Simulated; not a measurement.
# Fe2Si4Er4, r2SCAN: a self-consistent calculation at fixed positions

Program: an electronic-structure code (development build), plane waves with its own PAW datasets. The cell is strained, with displaced atoms. It was generated, and needn't be a real material.

## Input

Lengths are in Å, energies in eV and positions fractional. Keys for the starting density, mixing and convergence are left out.

```yaml
crystal:
  lattice:
    - [0.043778, 4.221266, 0.11101]
    - [5.274454, -2.055367, 0.040389]
    - [-0.628126, 1.871781, -8.250001]
  atoms:
    - { symbol: Fe, position: [0.284059, 0.927672, 0.372074] }
    - { symbol: Fe, position: [0.721031, 0.071972, 0.646154] }
    - { symbol: Si, position: [0.317953, 0.281392, 0.547057] }
    - { symbol: Si, position: [0.615621, 0.749997, 0.444813] }
    - { symbol: Si, position: [0.458089, 0.829623, 0.876565] }
    - { symbol: Si, position: [0.464041, 0.15404, 0.132536] }
    - { symbol: Er, position: [0.024015, 0.649817, 0.665377] }
    - { symbol: Er, position: [0.020278, 0.336646, 0.317946] }
    - { symbol: Er, position: [0.199323, 0.261962, 0.876911] }
    - { symbol: Er, position: [0.806972, 0.709399, 0.127003] }
kpoints:
  mp_grid: { grid: [5, 4, 2], shift: [0.0, 0.5, 0.5] }
magnetization:
  spin_polarized: false
scf:
  occupations: { method: gaussian, width: 0.0495 }
  lower_state_search: standard
hamiltonian:
  pseudopotentials: { kind: paw }
  xc: r2scan
basis:
  ecutwfc: 500
```

## Result

- Free energy: -59916.7426 eV per cell, -5991.6743 eV per atom (its zero depends on the PAW datasets)
- Energy extrapolated to zero smearing: -59916.6779 eV per cell
- Valence electrons: 136
- k-points at the start of the run: 20
- Spin: not polarised

Electrons near each atom are the smooth valence density's integral over a sphere (radii in Å: Fe 1.40, Si 1.40, Er 1.40). The spheres may overlap, only waves up to 11 Å⁻¹ are summed, and the values aren't ionic charges.

| Atom | Electrons |
|---|---|
| Fe 1 | 16.03 |
| Fe 2 | 15.88 |
| Si 3 | 3.66 |
| Si 4 | 3.76 |
| Si 5 | 3.45 |
| Si 6 | 3.52 |
| Er 7 | 20.16 |
| Er 8 | 20.19 |
| Er 9 | 20.05 |
| Er 10 | 20.06 |

Long-wave Fourier components of the smooth valence density, as its integral over the cell times exp(-iG·r), in electrons:

| h k l | d, Å | Re | Im |
|---|---|---|---|
| 0 0 1 | 8.284 | -11.5 | -0.52 |
| 0 1 0 | 5.272 | 1.14 | -1.21 |
| 0 1 -1 | 4.653 | -15.0 | -4.32 |
| 0 1 1 | 4.267 | -2.68 | 0.17 |
| 0 0 2 | 4.142 | -20.7 | -1.42 |
| 1 0 0 | 3.906 | 33.2 | -6.37 |
| 1 -1 0 | 3.802 | -4.13 | 1.10 |
| 1 -1 1 | 3.778 | 30.5 | -6.48 |
| 1 0 1 | 3.758 | -0.45 | 1.73 |
| 0 1 -2 | 3.419 | -30.7 | -1.95 |
| 1 0 -1 | 3.344 | -7.72 | 3.36 |
| 1 -1 -1 | 3.204 | 37.1 | 0.85 |
| 1 -1 2 | 3.160 | -5.54 | 0.04 |
| 0 1 2 | 3.116 | 41.5 | 7.92 |

This state isn't known to be the ground state.
